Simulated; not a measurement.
# C2Rb2Pt, PBE: a self-consistent calculation at fixed positions

Program: an electronic-structure code (development build), plane waves with its own PAW datasets. The cell is a known structure type with other elements put in, at an estimated volume. It was generated, and needn't be a real material.

## Input

Lengths are in Å, energies in eV and positions fractional. Keys for the starting density, mixing and convergence are left out.

```yaml
crystal:
  lattice:
    - [5.661479, 0.0, 0.0]
    - [-2.830739, 4.902985, 0.0]
    - [0.0, 0.0, 5.258546]
  atoms:
    - { symbol: C, position: [0.0, 0.0, 0.3795] }
    - { symbol: C, position: [0.0, 0.0, 0.6205] }
    - { symbol: Rb, position: [0.3333, 0.6667, 0.2683] }
    - { symbol: Rb, position: [0.6667, 0.3333, 0.7317] }
    - { symbol: Pt, position: [0.0, 0.0, 0.0] }
kpoints:
  mp_grid: { grid: [4, 4, 4], shift: [0.0, 0.0, 0.0] }
magnetization:
  spin_polarized: false
scf:
  occupations: { method: fermi_dirac }
  lower_state_search: "off"
hamiltonian:
  pseudopotentials: { kind: paw }
  xc: pbe
basis:
  ecutwfc: 420
```

## Result

- Free energy: -19559.8828 eV per cell, -3911.9766 eV per atom (its zero depends on the PAW datasets)
- Energy extrapolated to zero smearing: -19559.8816 eV per cell
- Valence electrons: 44
- k-points at the start of the run: 24
- Spin: not polarised

Electrons near each atom are the smooth valence density's integral over a sphere (radii in Å: C 1.06, Rb 1.40, Pt 1.40). The spheres may overlap, only waves up to 11 Å⁻¹ are summed, and the values aren't ionic charges.

| Atom | Electrons |
|---|---|
| C 1 | 4.29 |
| C 2 | 4.29 |
| Rb 3 | 7.45 |
| Rb 4 | 7.45 |
| Pt 5 | 17.21 |

Long-wave Fourier components of the smooth valence density, as its integral over the cell times exp(-iG·r), in electrons:

| h k l | d, Å | Re | Im |
|---|---|---|---|
| 0 0 1 | 5.258 | 8.79 | 0.00 |
| 0 1 0 | 4.903 | 15.2 | 0.00 |
| 1 0 0 | 4.903 | 15.2 | 0.00 |
| 1 -1 0 | 4.903 | 15.2 | 0.00 |
| 0 1 1 | 3.586 | 17.9 | 0.00 |
| 0 1 -1 | 3.586 | 0.32 | 0.00 |
| 1 0 1 | 3.586 | 0.32 | 0.00 |
| 1 0 -1 | 3.586 | 17.9 | 0.00 |
| 1 -1 1 | 3.586 | 17.9 | 0.00 |
| 1 -1 -1 | 3.586 | 0.32 | 0.00 |
| 1 1 0 | 2.831 | 22.1 | 0.00 |
| 2 -1 0 | 2.831 | 22.1 | 0.00 |
| 1 -2 0 | 2.831 | 22.1 | 0.00 |
| 0 0 2 | 2.629 | 3.11 | 0.00 |

This state isn't known to be the ground state.
